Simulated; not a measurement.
# Ag2Br2, PBEsol: a self-consistent calculation at fixed positions

Program: an electronic-structure code (development build), plane waves with its own PAW datasets. The cell is a crystal's, with a point defect. It was generated, and needn't be a real material.

## Input

Lengths are in Å, energies in eV and positions fractional. Keys for the starting density, mixing and convergence are left out.

```yaml
crystal:
  lattice:
    - [-2.809618, -0.000391, 2.810137]
    - [2.809155, -0.00244, 2.809674]
    - [-0.002049, 5.615598, -0.002831]
  atoms:
    - { symbol: Ag, position: [0.019129, 0.990948, 0.501725] }
    - { symbol: Br, position: [0.503224, 0.50023, 0.99739] }
    - { symbol: Ag, position: [0.001665, 0.000896, 0.003334] }
    - { symbol: Br, position: [0.504095, 0.491023, 0.501289] }
kpoints:
  mp_grid: { grid: [5, 5, 3], shift: [0.0, 0.0, 0.0] }
magnetization:
  spin_polarized: false
scf:
  occupations: { method: tetrahedron }
  lower_state_search: "off"
hamiltonian:
  pseudopotentials: { kind: paw }
  xc: pbesol
basis:
  ecutwfc: 420
```

## Result

- Free energy: -20516.8369 eV per cell, -5129.2092 eV per atom (its zero depends on the PAW datasets)
- Valence electrons: 52
- k-points at the start of the run: 38
- Spin: not polarised

Electrons near each atom are the smooth valence density's integral over a sphere (radii in Å: Ag 1.40, Br 1.40). The spheres may overlap, only waves up to 11 Å⁻¹ are summed, and the values aren't ionic charges.

| Atom | Electrons |
|---|---|
| Ag 1 | 17.95 |
| Br 2 | 6.08 |
| Ag 3 | 17.95 |
| Br 4 | 6.08 |

Long-wave Fourier components of the smooth valence density, as its integral over the cell times exp(-iG·r), in electrons:

| h k l | d, Å | Re | Im |
|---|---|---|---|
| 0 0 1 | 5.616 | 0.00 | -0.04 |
| 1 0 0 | 3.974 | 21.2 | -1.74 |
| 0 1 0 | 3.973 | 21.3 | 0.53 |
| 0 1 -1 | 3.245 | 0.02 | -0.43 |
| 1 0 -1 | 3.244 | 0.08 | 1.65 |
| 1 0 1 | 3.244 | 0.11 | 1.23 |
| 0 1 1 | 3.241 | 0.01 | -0.85 |
| 1 1 0 | 2.810 | 29.0 | -0.94 |
| 1 -1 0 | 2.809 | 28.8 | -2.43 |
| 0 0 2 | 2.808 | 29.0 | -0.72 |
| 1 1 -1 | 2.514 | 0.02 | 0.48 |
| 1 -1 1 | 2.513 | 0.20 | 1.92 |
| 1 1 1 | 2.512 | 0.02 | 0.35 |
| 1 -1 -1 | 2.512 | 0.15 | 2.06 |

This state isn't known to be the ground state.
